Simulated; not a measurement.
# SeFe, r2SCAN: a self-consistent calculation at fixed positions

Program: an electronic-structure code (development build), plane waves with its own PAW datasets. The cell is a known structure type with other elements put in, at an estimated volume. It was generated, and needn't be a real material.

## Input

Lengths are in Å, energies in eV and positions fractional. Keys for the starting density, mixing and convergence are left out.

```yaml
crystal:
  lattice:
    - [0.0, 2.632882, 2.632882]
    - [2.632882, 0.0, 2.632882]
    - [2.632882, 2.632882, 0.0]
  atoms:
    - { symbol: Se, position: [0.5, 0.5, 0.5] }
    - { symbol: Fe, position: [0.0, 0.0, 0.0] }
kpoints:
  mp_grid: { grid: [6, 6, 6], shift: [0.0, 0.0, 0.0] }
magnetization:
  spin_polarized: false
scf:
  occupations: { method: fermi_dirac }
  lower_state_search: "off"
hamiltonian:
  pseudopotentials: { kind: paw }
  xc: r2scan
basis:
  ecutwfc: 500
```

## Result

- Free energy: -9962.7613 eV per cell, -4981.3806 eV per atom (its zero depends on the PAW datasets)
- Energy extrapolated to zero smearing: -9962.7293 eV per cell
- Valence electrons: 32
- k-points at the start of the run: 16
- Spin: not polarised

Electrons near each atom are the smooth valence density's integral over a sphere (radii in Å: Se 1.40, Fe 1.40). The spheres may overlap, only waves up to 11 Å⁻¹ are summed, and the values aren't ionic charges.

| Atom | Electrons |
|---|---|
| Se 1 | 15.15 |
| Fe 2 | 15.30 |

Long-wave Fourier components of the smooth valence density, as the integral over the cell of the density times exp(-iG·r), in electrons:

| h k l | d, Å | Re | Im |
|---|---|---|---|
| 0 0 1 | 3.040 | 0.53 | 0.00 |
| 0 1 0 | 3.040 | 0.53 | 0.00 |
| 1 0 0 | 3.040 | 0.53 | 0.00 |
| 1 1 1 | 3.040 | 0.53 | 0.00 |
| 0 1 1 | 2.633 | 20.4 | 0.00 |
| 1 0 1 | 2.633 | 20.4 | 0.00 |
| 1 1 0 | 2.633 | 20.4 | 0.00 |
| 0 1 -1 | 1.862 | 15.1 | 0.00 |
| 1 0 -1 | 1.862 | 15.1 | 0.00 |
| 1 1 2 | 1.862 | 15.1 | 0.00 |
| 1 2 1 | 1.862 | 15.1 | 0.00 |
| 1 -1 0 | 1.862 | 15.1 | 0.00 |
| 2 1 1 | 1.862 | 15.1 | 0.00 |
| 0 1 2 | 1.588 | 0.50 | 0.00 |

This state isn't known to be the ground state. Spin polarisation was switched off, and a magnetic state may lie much lower.
